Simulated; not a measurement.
# Cd2Ir4, r2SCAN: a self-consistent calculation at fixed positions

Program: an electronic-structure code (development build), plane waves with its own PAW datasets. The cell is a known structure type with other elements put in, then strained and with its atoms displaced. It was generated, and needn't be a real material.

## Input

Lengths are in Å, energies in eV and positions fractional. Keys for the starting density, mixing and convergence are left out.

```yaml
crystal:
  lattice:
    - [-0.039645, 3.564507, 3.552872]
    - [3.490027, -0.069114, 3.582341]
    - [3.391356, 3.495304, 0.029558]
  atoms:
    - { symbol: Cd, position: [0.024571, 0.027388, 0.960644] }
    - { symbol: Cd, position: [0.197399, 0.22361, 0.331856] }
    - { symbol: Ir, position: [0.562836, 0.657993, 0.713023] }
    - { symbol: Ir, position: [0.101755, 0.591885, 0.598063] }
    - { symbol: Ir, position: [0.58164, 0.657945, 0.147169] }
    - { symbol: Ir, position: [0.658897, 0.093594, 0.591797] }
kpoints:
  mp_grid: { grid: [5, 4, 5], shift: [0.5, 0.0, 0.5] }
magnetization:
  spin_polarized: false
scf:
  occupations: { method: fermi_dirac, width: 0.0888 }
  lower_state_search: "off"
hamiltonian:
  pseudopotentials: { kind: paw }
  xc: r2scan
basis:
  ecutwfc: 500
```

## Result

- Free energy: -64324.0724 eV per cell, -10720.6787 eV per atom (its zero depends on the PAW datasets)
- Energy extrapolated to zero smearing: -64324.0234 eV per cell
- Valence electrons: 108
- k-points at the start of the run: 51
- Spin: not polarised

Electrons near each atom are the smooth valence density's integral over a sphere (radii in Å: Cd 1.40, Ir 1.40). The spheres may overlap, only waves up to 11 Å⁻¹ are summed, and the values aren't ionic charges.

| Atom | Electrons |
|---|---|
| Cd 1 | 19.19 |
| Cd 2 | 19.17 |
| Ir 3 | 17.13 |
| Ir 4 | 16.80 |
| Ir 5 | 16.87 |
| Ir 6 | 16.82 |

Long-wave Fourier components of the smooth valence density, as its integral over the cell times exp(-iG·r), in electrons:

| h k l | d, Å | Re | Im |
|---|---|---|---|
| 0 1 0 | 4.147 | 4.43 | 2.66 |
| 1 0 0 | 4.100 | 1.55 | -3.35 |
| 1 1 1 | 4.039 | 7.77 | -11.1 |
| 0 0 1 | 3.993 | -8.46 | 6.30 |
| 1 0 1 | 3.562 | -6.87 | 3.62 |
| 1 1 0 | 3.552 | -0.01 | -12.3 |
| 0 1 1 | 3.458 | -3.40 | 8.46 |
| 1 -1 0 | 2.532 | 21.7 | 14.5 |
| 2 1 1 | 2.516 | 24.1 | -2.85 |
| 0 1 -1 | 2.515 | 19.2 | 6.31 |
| 1 2 1 | 2.499 | 22.3 | 3.42 |
| 1 0 -1 | 2.457 | 14.8 | 4.27 |
| 1 1 2 | 2.434 | 21.8 | 12.1 |
| 1 -1 1 | 2.169 | 16.1 | -14.9 |

This state isn't known to be the ground state.
